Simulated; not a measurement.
# Mo2Ta2N2, a composed functional: a self-consistent calculation at fixed positions

Program: an electronic-structure code (development build), plane waves with its own PAW datasets. The cell matches entry 1525430 of the Crystallography Open Database, at 1.025 times its volume per atom.

## Input

Lengths are in Å, energies in eV and positions fractional. Keys for the starting density, mixing and convergence are left out.

```yaml
crystal:
  lattice:
    - [3.106503, 0.0, 0.0]
    - [0.0, 3.106503, 0.0]
    - [0.0, 0.0, 7.864565]
  atoms:
    - { symbol: Mo, position: [0.0, 0.5, 0.9] }
    - { symbol: Mo, position: [0.5, 0.0, 0.1] }
    - { symbol: Ta, position: [0.0, 0.5, 0.335] }
    - { symbol: Ta, position: [0.5, 0.0, 0.665] }
    - { symbol: "N", position: [0.0, 0.5, 0.617] }
    - { symbol: "N", position: [0.5, 0.0, 0.383] }
kpoints:
  mp_grid: { grid: [6, 6, 3], shift: [0.5, 0.5, 0.0] }
magnetization:
  spin_polarized: false
scf:
  occupations: { method: fermi_dirac, width: 0.0975 }
  lower_state_search: "off"
hamiltonian:
  pseudopotentials: { kind: paw }
  xc: { exchange: r2scan, correlation: pbe }
basis:
  ecutwfc: 500
```

## Result

- Free energy: -30593.6074 eV per cell, -5098.9346 eV per atom (its zero depends on the PAW datasets)
- Energy extrapolated to zero smearing: -30593.5737 eV per cell
- Valence electrons: 64
- k-points at the start of the run: 12
- Spin: not polarised

Electrons near each atom are the smooth valence density's integral over a sphere (radii in Å: Mo 1.40, Ta 1.40, N 1.02). The spheres may overlap, only waves up to 11 Å⁻¹ are summed, and the values aren't ionic charges.

| Atom | Electrons |
|---|---|
| Mo 1 | 12.88 |
| Mo 2 | 12.88 |
| Ta 3 | 11.40 |
| Ta 4 | 11.40 |
| N 5 | 5.11 |
| N 6 | 5.11 |

Long-wave Fourier components of the smooth valence density, as its integral over the cell times exp(-iG·r), in electrons:

| h k l | d, Å | Re | Im |
|---|---|---|---|
| 0 0 1 | 7.865 | 1.88 | 0.00 |
| 0 0 2 | 3.932 | -1.37 | 0.00 |
| 0 1 1 | 2.889 | 0.00 | -2.29 |
| 0 1 -1 | 2.889 | 0.00 | 2.29 |
| 1 0 1 | 2.889 | 0.00 | 2.29 |
| 1 0 -1 | 2.889 | 0.00 | -2.29 |
| 0 0 3 | 2.622 | 10.2 | 0.00 |
| 0 1 2 | 2.438 | 0.00 | -14.3 |
| 0 1 -2 | 2.438 | 0.00 | 14.3 |
| 1 0 2 | 2.438 | 0.00 | 14.3 |
| 1 0 -2 | 2.438 | 0.00 | -14.3 |
| 1 1 0 | 2.197 | -23.2 | 0.00 |
| 1 -1 0 | 2.197 | -23.2 | 0.00 |
| 1 1 1 | 2.116 | -0.27 | 0.00 |

This state isn't known to be the ground state.
